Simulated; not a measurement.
# CoCl2, a composed functional: a self-consistent calculation at fixed positions

Program: an electronic-structure code (development build), plane waves with its own PAW datasets. The cell is strained, with displaced atoms. It was generated, and needn't be a real material.

## Input

Lengths are in Å, energies in eV and positions fractional. Keys for the starting density, mixing and convergence are left out.

```yaml
crystal:
  lattice:
    - [1.775062, 3.010521, -0.057664]
    - [-1.807156, 3.029051, -0.010957]
    - [-1.87303, 0.950907, 5.795049]
  atoms:
    - { symbol: Co, position: [0.017182, 0.04737, 0.945466] }
    - { symbol: Cl, position: [0.257352, 0.559571, 0.732069] }
    - { symbol: Cl, position: [0.824484, 0.539357, 0.231691] }
kpoints:
  mp_grid: { grid: [6, 6, 3], shift: [0.0, 0.0, 0.0] }
magnetization:
  spin_polarized: false
scf:
  occupations: { method: methfessel_paxton, width: 0.0239 }
  lower_state_search: "off"
hamiltonian:
  pseudopotentials: { kind: paw }
  xc:
    exchange: { pbe: { weight: 1.0, kappa: 0.655, mu: 0.2021 } }
    correlation: lda
basis:
  ecutwfc: 420
```

## Result

- Free energy: -7332.8460 eV per cell, -2444.2820 eV per atom (its zero depends on the PAW datasets)
- Energy extrapolated to zero smearing: -7332.8460 eV per cell
- Valence electrons: 31
- k-points at the start of the run: 56
- Spin: not polarised

Electrons near each atom are the smooth valence density's integral over a sphere (radii in Å: Co 1.39, Cl 1.28). The spheres may overlap, only waves up to 11 Å⁻¹ are summed, and the values aren't ionic charges.

| Atom | Electrons |
|---|---|
| Co 1 | 16.24 |
| Cl 2 | 6.23 |
| Cl 3 | 6.14 |

Long-wave Fourier components of the smooth valence density, as its integral over the cell times exp(-iG·r), in electrons:

| h k l | d, Å | Re | Im |
|---|---|---|---|
| 0 0 1 | 5.780 | 14.5 | 5.10 |
| 0 1 1 | 3.053 | 12.2 | 0.67 |
| 1 0 0 | 3.001 | 13.9 | -1.71 |
| 1 1 0 | 2.986 | 10.6 | -4.38 |
| 1 0 -1 | 2.922 | 5.02 | -3.02 |
| 0 1 0 | 2.905 | 5.47 | -1.58 |
| 0 0 2 | 2.890 | 3.08 | 6.36 |
| 1 1 1 | 2.831 | 6.46 | 2.06 |
| 0 1 2 | 2.532 | 15.8 | 3.93 |
| 1 1 -1 | 2.505 | 12.2 | -10.9 |
| 1 0 1 | 2.464 | 15.7 | 1.96 |
| 1 0 -2 | 2.337 | 6.71 | -7.28 |
| 0 1 -1 | 2.296 | 8.77 | -6.50 |
| 1 1 2 | 2.252 | 10.6 | 2.78 |

This state isn't known to be the ground state.
